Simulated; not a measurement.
# Sc2B4, PBE: a self-consistent calculation at fixed positions

Program: an electronic-structure code (development build), plane waves with its own PAW datasets. The cell is strained, with displaced atoms. It was generated, and needn't be a real material.

## Input

Lengths are in Å, energies in eV and positions fractional. Keys for the starting density, mixing and convergence are left out.

```yaml
crystal:
  lattice:
    - [4.689303, 2.711702, 0.071818]
    - [-1.570593, 2.724679, 0.006574]
    - [0.036454, 0.02953, 3.546261]
  atoms:
    - { symbol: Sc, position: [0.042962, 0.010153, 0.950612] }
    - { symbol: Sc, position: [0.48817, 0.448894, 0.0168] }
    - { symbol: B, position: [0.16628, 0.478843, 0.49058] }
    - { symbol: B, position: [0.677364, 0.021339, 0.476803] }
    - { symbol: B, position: [0.345166, 0.989132, 0.492664] }
    - { symbol: B, position: [0.833474, 0.499374, 0.511292] }
kpoints:
  mp_grid: { grid: [4, 6, 5], shift: [0.5, 0.5, 0.0] }
magnetization:
  spin_polarized: false
scf:
  occupations: { method: cold, width: 0.0274 }
  lower_state_search: "off"
hamiltonian:
  pseudopotentials: { kind: paw }
  xc: pbe
basis:
  ecutwfc: 420
```

## Result

- Free energy: -4899.4148 eV per cell, -816.5691 eV per atom (its zero depends on the PAW datasets)
- Energy extrapolated to zero smearing: -4899.4149 eV per cell
- Valence electrons: 34
- k-points at the start of the run: 60
- Spin: not polarised

Electrons near each atom are the smooth valence density's integral over a sphere (radii in Å: Sc 1.40, B 1.15). The spheres may overlap, only waves up to 11 Å⁻¹ are summed, and the values aren't ionic charges.

| Atom | Electrons |
|---|---|
| Sc 1 | 10.01 |
| Sc 2 | 9.98 |
| B 3 | 3.23 |
| B 4 | 3.16 |
| B 5 | 3.25 |
| B 6 | 3.15 |

Long-wave Fourier components of the smooth valence density, as its integral over the cell times exp(-iG·r), in electrons:

| h k l | d, Å | Re | Im |
|---|---|---|---|
| 1 0 0 | 5.415 | -0.30 | -2.94 |
| 0 0 1 | 3.545 | 7.07 | 1.15 |
| 0 1 0 | 3.145 | 0.33 | -2.87 |
| 1 0 1 | 3.003 | -0.02 | 0.54 |
| 1 0 -1 | 2.931 | -0.91 | -4.81 |
| 1 1 0 | 2.721 | 8.48 | 0.35 |
| 1 -1 0 | 2.718 | 8.77 | -2.49 |
| 2 0 0 | 2.708 | 8.27 | -1.96 |
| 0 1 1 | 2.357 | -0.06 | 0.19 |
| 0 1 -1 | 2.348 | 0.13 | -3.49 |
| 2 0 1 | 2.180 | 10.3 | -0.87 |
| 1 1 1 | 2.176 | 10.5 | 1.24 |
| 1 -1 1 | 2.167 | 10.4 | -1.08 |
| 1 -1 -1 | 2.147 | 9.61 | -2.96 |

This state isn't known to be the ground state.
